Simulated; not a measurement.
# SeCsRb2F6, LDA: a self-consistent calculation at fixed positions

Program: an electronic-structure code (development build), plane waves with its own PAW datasets. The cell is a known structure type with other elements put in, at an estimated volume, with no exact symmetry. It was generated, and needn't be a real material.

## Input

Lengths are in Å, energies in eV and positions fractional. Keys for the starting density, mixing and convergence are left out.

```yaml
crystal:
  lattice:
    - [0.12841132, 4.88007108, 4.74122515]
    - [4.70066887, 0.29329306, 4.57634341]
    - [4.79707328, 4.81159375, 0.19688865]
  atoms:
    - { symbol: Se, position: [0.007278, 0.015828, 0.984435] }
    - { symbol: Cs, position: [0.529273, 0.486949, 0.469541] }
    - { symbol: Rb, position: [0.263207, 0.256934, 0.250305] }
    - { symbol: Rb, position: [0.693163, 0.763057, 0.771827] }
    - { symbol: F, position: [0.753783, 0.246958, 0.222285] }
    - { symbol: F, position: [0.254875, 0.708709, 0.258068] }
    - { symbol: F, position: [0.220792, 0.804121, 0.759964] }
    - { symbol: F, position: [0.820208, 0.190209, 0.769329] }
    - { symbol: F, position: [0.201889, 0.239484, 0.771073] }
    - { symbol: F, position: [0.753406, 0.789102, 0.222832] }
kpoints:
  mp_grid: { grid: [4, 4, 4], shift: [0.5, 0.0, 0.5] }
magnetization:
  spin_polarized: false
scf:
  occupations: { method: fermi_dirac }
  lower_state_search: "off"
hamiltonian:
  pseudopotentials: { kind: paw }
  xc: lda
total_charge: -2
basis:
  ecutwfc: 420
```

## Result

- Free energy: -21980.1480 eV per cell, -2198.0148 eV per atom (its zero depends on the PAW datasets)
- Energy extrapolated to zero smearing: -21980.0390 eV per cell
- Valence electrons: 87
- k-points at the start of the run: 32
- Spin: not polarised

Electrons near each atom are the smooth valence density's integral over a sphere (radii in Å: Se 1.40, Cs 1.40, Rb 1.40, F 0.96). The spheres may overlap, only waves up to 11 Å⁻¹ are summed, and the values aren't ionic charges.

| Atom | Electrons |
|---|---|
| Se 1 | 15.45 |
| Cs 2 | 6.97 |
| Rb 3 | 7.47 |
| Rb 4 | 7.48 |
| F 5 | 6.72 |
| F 6 | 6.70 |
| F 7 | 6.69 |
| F 8 | 6.72 |
| F 9 | 6.72 |
| F 10 | 6.69 |

Long-wave Fourier components of the smooth valence density, as its integral over the cell times exp(-iG·r), in electrons:

| h k l | d, Å | Re | Im |
|---|---|---|---|
| 1 1 1 | 5.601 | 16.6 | -1.19 |
| 1 0 0 | 5.405 | 10.8 | -0.14 |
| 0 0 1 | 5.291 | 12.6 | 0.04 |
| 0 1 0 | 5.151 | 12.8 | -2.06 |
| 1 0 1 | 4.684 | 20.2 | 7.54 |
| 0 1 1 | 4.681 | 19.6 | 6.39 |
| 1 1 0 | 4.550 | 20.0 | -3.89 |
| 2 1 1 | 3.399 | 14.5 | 0.66 |
| 1 1 2 | 3.393 | 13.9 | 2.51 |
| 1 2 1 | 3.269 | 13.3 | 4.13 |
| 1 0 -1 | 3.256 | 12.3 | -4.28 |
| 1 -1 0 | 3.235 | 14.0 | 7.18 |
| 0 1 -1 | 3.144 | 12.9 | -7.98 |
| 2 1 2 | 2.921 | 5.37 | 1.74 |

This state isn't known to be the ground state.
